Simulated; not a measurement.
# Br8Au2I2, r2SCAN: a self-consistent calculation at fixed positions

Program: an electronic-structure code (development build), plane waves with its own PAW datasets. The cell is a known structure type with other elements put in, then strained and with its atoms displaced. It was generated, and needn't be a real material.

## Input

Lengths are in Å, energies in eV and positions fractional. Keys for the starting density, mixing and convergence are left out.

```yaml
crystal:
  lattice:
    - [6.115554, 0.009124, 6.111639]
    - [-0.028511, 6.326335, 0.0378]
    - [-3.849444, 0.056378, 6.287348]
  atoms:
    - { symbol: Br, position: [0.144471, 0.038054, 0.239563] }
    - { symbol: Br, position: [0.374694, 0.495557, 0.252805] }
    - { symbol: Br, position: [0.90231, 0.999747, 0.731623] }
    - { symbol: Br, position: [0.615001, 0.504469, 0.764079] }
    - { symbol: Br, position: [0.19065, 0.27841, 0.897336] }
    - { symbol: Br, position: [0.352876, 0.777371, 0.6347] }
    - { symbol: Br, position: [0.832032, 0.711654, 0.104719] }
    - { symbol: Br, position: [0.675567, 0.205088, 0.393125] }
    - { symbol: Au, position: [0.006133, 0.004089, 0.000776] }
    - { symbol: Au, position: [0.490732, 0.508365, 0.526757] }
    - { symbol: I, position: [0.022369, 0.508999, 0.495505] }
    - { symbol: I, position: [0.491066, 0.021541, 0.013188] }
kpoints:
  mp_grid: { grid: [2, 3, 3], shift: [0.5, 0.5, 0.0] }
magnetization:
  spin_polarized: false
scf:
  occupations: { method: fermi_dirac }
  lower_state_search: "off"
hamiltonian:
  pseudopotentials: { kind: paw }
  xc: r2scan
basis:
  ecutwfc: 500
```

## Result

- Free energy: -63723.4872 eV per cell, -5310.2906 eV per atom (its zero depends on the PAW datasets)
- Energy extrapolated to zero smearing: -63723.2718 eV per cell
- Valence electrons: 128
- k-points at the start of the run: 9
- Spin: not polarised

Electrons near each atom are the smooth valence density's integral over a sphere (radii in Å: Br 1.40, Au 1.40, I 1.40). The spheres may overlap, only waves up to 11 Å⁻¹ are summed, and the values aren't ionic charges.

| Atom | Electrons |
|---|---|
| Br 1 | 6.09 |
| Br 2 | 6.01 |
| Br 3 | 6.08 |
| Br 4 | 6.19 |
| Br 5 | 6.13 |
| Br 6 | 6.44 |
| Br 7 | 6.09 |
| Br 8 | 6.01 |
| Au 9 | 18.10 |
| Au 10 | 18.27 |
| I 11 | 14.86 |
| I 12 | 14.87 |

Long-wave Fourier components of the smooth valence density, as its integral over the cell times exp(-iG·r), in electrons:

| h k l | d, Å | Re | Im |
|---|---|---|---|
| 1 0 0 | 8.407 | -1.46 | -6.10 |
| 0 0 1 | 7.168 | 1.14 | 1.77 |
| 0 1 0 | 6.326 | -0.06 | -1.95 |
| 1 0 1 | 6.218 | 8.73 | -2.58 |
| 1 -1 0 | 5.058 | 18.0 | 0.67 |
| 1 1 0 | 5.051 | 14.6 | 1.63 |
| 1 0 -1 | 4.917 | 12.6 | 2.45 |
| 0 1 1 | 4.779 | 50.8 | -6.58 |
| 0 1 -1 | 4.708 | 55.3 | -0.13 |
| 1 1 1 | 4.461 | -6.39 | 2.76 |
| 1 -1 1 | 4.408 | 7.32 | -3.18 |
| 2 0 0 | 4.203 | 45.3 | -0.18 |
| 2 0 1 | 4.064 | -2.09 | 5.66 |
| 1 -1 -1 | 3.903 | 16.1 | -10.9 |

This state isn't known to be the ground state.
